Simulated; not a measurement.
# Ni12Nb4, r2SCAN: a self-consistent calculation at fixed positions

Program: an electronic-structure code (development build), plane waves with its own PAW datasets. The cell is a slab in vacuum. It was generated, and needn't be a real material.

## Input

Lengths are in Å, energies in eV and positions fractional. Keys for the starting density, mixing and convergence are left out.

```yaml
crystal:
  lattice:
    - [3.601744, 0.0, 0.0]
    - [0.018295, 3.599741, 0.0]
    - [0.0, 0.0, 29.660081]
  atoms:
    - { symbol: Ni, position: [0.999291, 0.489795, 0.28736933] }
    - { symbol: Ni, position: [0.003644, 0.521038, 0.40983595] }
    - { symbol: Ni, position: [0.010771, 0.514365, 0.53274202] }
    - { symbol: Ni, position: [0.011415, 0.530262, 0.65310145] }
    - { symbol: Ni, position: [0.499928, 0.987467, 0.28658047] }
    - { symbol: Ni, position: [0.510599, 0.009317, 0.4066128] }
    - { symbol: Ni, position: [0.487639, 0.016964, 0.53169875] }
    - { symbol: Ni, position: [0.485239, 0.013106, 0.65310806] }
    - { symbol: Ni, position: [0.495195, 0.494034, 0.34662513] }
    - { symbol: Ni, position: [0.501132, 0.503051, 0.46891581] }
    - { symbol: Ni, position: [0.496949, 0.526276, 0.59348798] }
    - { symbol: Ni, position: [0.489549, 0.525661, 0.71341953] }
    - { symbol: Nb, position: [0.986677, 0.010804, 0.34683494] }
    - { symbol: Nb, position: [0.98526, 0.001299, 0.4714228] }
    - { symbol: Nb, position: [0.980072, 0.987036, 0.59246949] }
    - { symbol: Nb, position: [0.01502, 0.01016, 0.71316264] }
kpoints:
  mp_grid: { grid: [5, 5, 1], shift: [0.5, 0.5, 0.0] }
magnetization:
  spin_polarized: false
scf:
  occupations: { method: gaussian, width: 0.0651 }
  lower_state_search: "off"
hamiltonian:
  pseudopotentials: { kind: paw }
  xc: r2scan
efield:
  axis: 3
  dipole_correction: true
basis:
  ecutwfc: 500
```

## Result

- Free energy: -88395.9071 eV per cell, -5524.7442 eV per atom (its zero depends on the PAW datasets)
- Energy extrapolated to zero smearing: -88395.8787 eV per cell
- Valence electrons: 268
- k-points at the start of the run: 13
- Spin: not polarised

Electrons near each atom are the smooth valence density's integral over a sphere (radii in Å: Ni 1.38, Nb 1.40). The spheres may overlap, only waves up to 11 Å⁻¹ are summed, and the values aren't ionic charges.

| Atom | Electrons |
|---|---|
| Ni 1 | 17.71 |
| Ni 2 | 18.08 |
| Ni 3 | 18.12 |
| Ni 4 | 18.21 |
| Ni 5 | 17.67 |
| Ni 6 | 18.09 |
| Ni 7 | 18.12 |
| Ni 8 | 18.19 |
| Ni 9 | 18.15 |
| Ni 10 | 18.09 |
| Ni 11 | 18.19 |
| Ni 12 | 17.92 |
| Nb 13 | 11.71 |
| Nb 14 | 11.66 |
| Nb 15 | 11.75 |
| Nb 16 | 11.44 |

Long-wave Fourier components of the smooth valence density, as the integral over the cell of the density times exp(-iG·r), in electrons:

| h k l | d, Å | Re | Im |
|---|---|---|---|
| 0 0 1 | 29.660 | -175 | -1.89 |
| 0 0 2 | 14.830 | 5.34 | -0.73 |
| 0 0 3 | 9.887 | 61.0 | 4.13 |
| 0 0 4 | 7.415 | -8.42 | -1.49 |
| 0 0 5 | 5.932 | -36.4 | -4.52 |
| 0 0 6 | 4.943 | 7.89 | 2.04 |
| 0 0 7 | 4.237 | 28.5 | 12.7 |
| 0 0 8 | 3.708 | -10.8 | -25.7 |
| 1 0 0 | 3.602 | -26.9 | -3.77 |
| 0 1 0 | 3.600 | -26.2 | 6.73 |
| 1 0 1 | 3.575 | 21.6 | -1.36 |
| 1 0 -1 | 3.575 | 12.7 | 4.84 |
| 0 1 1 | 3.574 | 12.3 | -7.63 |
| 0 1 -1 | 3.574 | 22.0 | -0.81 |

This state isn't known to be the ground state. Spin polarisation was switched off, and a magnetic state may lie much lower.
